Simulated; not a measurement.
# SnCoS4Ni2, r2SCAN: a self-consistent calculation at fixed positions

Program: an electronic-structure code (development build), plane waves with its own PAW datasets. The cell is a known structure type with other elements put in, at an estimated volume. It was generated, and needn't be a real material.

## Input

Lengths are in Å, energies in eV and positions fractional. Keys for the starting density, mixing and convergence are left out.

```yaml
crystal:
  lattice:
    - [0.0, 5.35464899, 0.0]
    - [5.35464899, 0.0, 0.0]
    - [2.67732399, 2.67732399, -5.35355685]
  atoms:
    - { symbol: Sn, position: [0.5, 0.5, 0.0] }
    - { symbol: Co, position: [0.0, 0.0, 0.0] }
    - { symbol: S, position: [0.3753, 0.3753, 0.7336] }
    - { symbol: S, position: [0.6247, 0.1089, 0.2664] }
    - { symbol: S, position: [0.8911, 0.8911, 0.7336] }
    - { symbol: S, position: [0.1089, 0.6247, 0.2664] }
    - { symbol: Ni, position: [0.75, 0.25, 0.5] }
    - { symbol: Ni, position: [0.25, 0.75, 0.5] }
kpoints:
  mp_grid: { grid: [4, 4, 4], shift: [0.0, 0.0, 0.5] }
magnetization:
  spin_polarized: false
scf:
  occupations: { method: fermi_dirac, width: 0.1167 }
  lower_state_search: "off"
hamiltonian:
  pseudopotentials: { kind: paw }
  xc: r2scan
basis:
  ecutwfc: 500
```

## Result

- Free energy: -26485.9772 eV per cell, -3310.7471 eV per atom (its zero depends on the PAW datasets)
- Energy extrapolated to zero smearing: -26485.7806 eV per cell
- Valence electrons: 91
- k-points at the start of the run: 11
- Spin: not polarised

Electrons near each atom are the smooth valence density's integral over a sphere (radii in Å: Sn 1.40, Co 1.39, S 1.32, Ni 1.38). The spheres may overlap, only waves up to 11 Å⁻¹ are summed, and the values aren't ionic charges.

| Atom | Electrons |
|---|---|
| Sn 1 | 12.40 |
| Co 2 | 16.61 |
| S 3 | 5.47 |
| S 4 | 5.47 |
| S 5 | 5.47 |
| S 6 | 5.47 |
| Ni 7 | 17.78 |
| Ni 8 | 17.78 |

Long-wave Fourier components of the smooth valence density, as its integral over the cell times exp(-iG·r), in electrons:

| h k l | d, Å | Re | Im |
|---|---|---|---|
| 0 0 1 | 5.354 | -7.91 | 0.00 |
| 0 1 0 | 4.789 | 4.66 | 0.00 |
| 0 1 1 | 4.789 | 4.66 | 0.00 |
| 1 0 0 | 4.789 | 4.66 | 0.00 |
| 1 0 1 | 4.789 | 4.66 | 0.00 |
| 1 1 1 | 3.786 | -6.44 | 0.00 |
| 1 -1 0 | 3.786 | -6.44 | 0.00 |
| 1 1 0 | 3.091 | 48.6 | 10.9 |
| 1 1 2 | 3.091 | 48.6 | -10.9 |
| 1 -1 1 | 3.091 | 48.6 | 10.9 |
| 1 -1 -1 | 3.091 | 48.6 | -10.9 |
| 0 1 2 | 2.970 | 4.12 | 0.00 |
| 0 1 -1 | 2.970 | 4.12 | 0.00 |
| 1 0 2 | 2.970 | 4.12 | 0.00 |

This state isn't known to be the ground state.
